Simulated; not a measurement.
# Lu2S4Na2, r2SCAN: a self-consistent calculation at fixed positions

Program: an electronic-structure code (development build), plane waves with its own PAW datasets. The cell is strained, with displaced atoms. It was generated, and needn't be a real material.

## Input

Lengths are in Å, energies in eV and positions fractional. Keys for the starting density, mixing and convergence are left out.

```yaml
crystal:
  lattice:
    - [5.818192, 3.437645, 0.016817]
    - [-1.903647, 3.375723, -0.020061]
    - [1.970555, 1.124732, 6.506782]
  atoms:
    - { symbol: Lu, position: [0.992792, 0.996773, 0.021653] }
    - { symbol: Lu, position: [0.498236, 0.510577, 0.9699] }
    - { symbol: S, position: [0.229625, 0.498551, 0.790984] }
    - { symbol: S, position: [0.704011, 0.039646, 0.777309] }
    - { symbol: S, position: [0.240553, 0.029256, 0.254693] }
    - { symbol: S, position: [0.728529, 0.519919, 0.273334] }
    - { symbol: Na, position: [0.074274, 0.467654, 0.477029] }
    - { symbol: Na, position: [0.51372, 0.073135, 0.49998] }
kpoints:
  mp_grid: { grid: [3, 5, 3], shift: [0.5, 0.5, 0.0] }
magnetization:
  spin_polarized: false
scf:
  occupations: { method: fermi_dirac, width: 0.0161 }
  lower_state_search: "off"
hamiltonian:
  pseudopotentials: { kind: paw }
  xc: r2scan
basis:
  ecutwfc: 500
```

## Result

- Free energy: -36103.1702 eV per cell, -4512.8963 eV per atom (its zero depends on the PAW datasets)
- Energy extrapolated to zero smearing: -36103.1702 eV per cell
- Valence electrons: 92
- k-points at the start of the run: 23
- Spin: not polarised

Electrons near each atom are the smooth valence density's integral over a sphere (radii in Å: Lu 1.40, S 1.32, Na 1.40). The spheres may overlap, only waves up to 11 Å⁻¹ are summed, and the values aren't ionic charges.

| Atom | Electrons |
|---|---|
| Lu 1 | 22.76 |
| Lu 2 | 22.97 |
| S 3 | 5.53 |
| S 4 | 5.53 |
| S 5 | 5.46 |
| S 6 | 5.38 |
| Na 7 | 8.48 |
| Na 8 | 8.43 |

Long-wave Fourier components of the smooth valence density, as its integral over the cell times exp(-iG·r), in electrons:

| h k l | d, Å | Re | Im |
|---|---|---|---|
| 0 0 1 | 6.501 | 29.4 | -0.32 |
| 1 0 0 | 6.374 | -2.11 | -2.39 |
| 1 0 1 | 5.567 | 0.67 | -5.92 |
| 1 0 -1 | 3.944 | 1.25 | 10.1 |
| 0 1 0 | 3.874 | -0.73 | -4.26 |
| 1 0 2 | 3.386 | 1.33 | -11.9 |
| 1 1 0 | 3.344 | 22.7 | 5.61 |
| 0 1 -1 | 3.344 | 0.50 | 10.8 |
| 2 0 1 | 3.332 | 24.7 | 9.32 |
| 0 1 1 | 3.313 | 0.98 | 0.86 |
| 1 -1 0 | 3.278 | 23.6 | 3.33 |
| 0 0 2 | 3.250 | 35.8 | 7.47 |
| 1 1 1 | 3.196 | 36.0 | -1.59 |
| 2 0 0 | 3.187 | 34.9 | -8.29 |

This state isn't known to be the ground state.
